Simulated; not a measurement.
# Nd2, PBE: a self-consistent calculation at fixed positions

Program: an electronic-structure code (development build), plane waves with its own PAW datasets. The cell is a known structure type with other elements put in, then strained and with its atoms displaced. It was generated, and needn't be a real material.

## Input

Lengths are in Å, energies in eV and positions fractional. Keys for the starting density, mixing and convergence are left out.

```yaml
crystal:
  lattice:
    - [1.909382, 3.276821, -0.018925]
    - [-1.937564, 3.293092, -0.034166]
    - [0.024179, -0.048628, 6.173608]
  atoms:
    - { symbol: Nd, position: [0.32058, 0.314743, 0.263334] }
    - { symbol: Nd, position: [0.709176, 0.661806, 0.748824] }
kpoints:
  mp_grid: { grid: [5, 5, 3], shift: [0.5, 0.0, 0.0] }
magnetization:
  spin_polarized: false
scf:
  occupations: { method: fermi_dirac }
  lower_state_search: "off"
hamiltonian:
  pseudopotentials: { kind: paw }
  xc: pbe
basis:
  ecutwfc: 420
```

## Result

- Free energy: -14658.3973 eV per cell, -7329.1987 eV per atom (its zero depends on the PAW datasets)
- Energy extrapolated to zero smearing: -14657.7895 eV per cell
- Valence electrons: 28
- k-points at the start of the run: 38
- Spin: not polarised

Electrons near each atom are the smooth valence density's integral over a sphere (radii in Å: Nd 1.40). The spheres may overlap, only waves up to 11 Å⁻¹ are summed, and the values aren't ionic charges.

| Atom | Electrons |
|---|---|
| Nd 1 | 11.49 |
| Nd 2 | 11.49 |

Long-wave Fourier components of the smooth valence density, as its integral over the cell times exp(-iG·r), in electrons:

| h k l | d, Å | Re | Im |
|---|---|---|---|
| 0 0 1 | 6.173 | -1.05 | 0.04 |
| 0 1 0 | 3.332 | -6.76 | -0.50 |
| 1 0 0 | 3.307 | -4.97 | 0.47 |
| 1 1 0 | 3.285 | -9.74 | 0.19 |
| 0 0 2 | 3.086 | -13.3 | 1.02 |
| 0 1 -1 | 2.950 | 11.5 | 1.29 |
| 1 1 -1 | 2.919 | -8.87 | -0.16 |
| 1 0 -1 | 2.917 | 12.0 | -0.66 |
| 0 1 1 | 2.914 | -10.8 | -0.39 |
| 1 0 1 | 2.914 | -11.5 | 1.52 |
| 1 1 1 | 2.881 | 9.48 | -0.55 |
| 0 1 -2 | 2.281 | 3.31 | 0.50 |
| 1 1 -2 | 2.267 | 6.37 | 0.36 |
| 1 0 -2 | 2.258 | 2.23 | -0.04 |

This state isn't known to be the ground state.
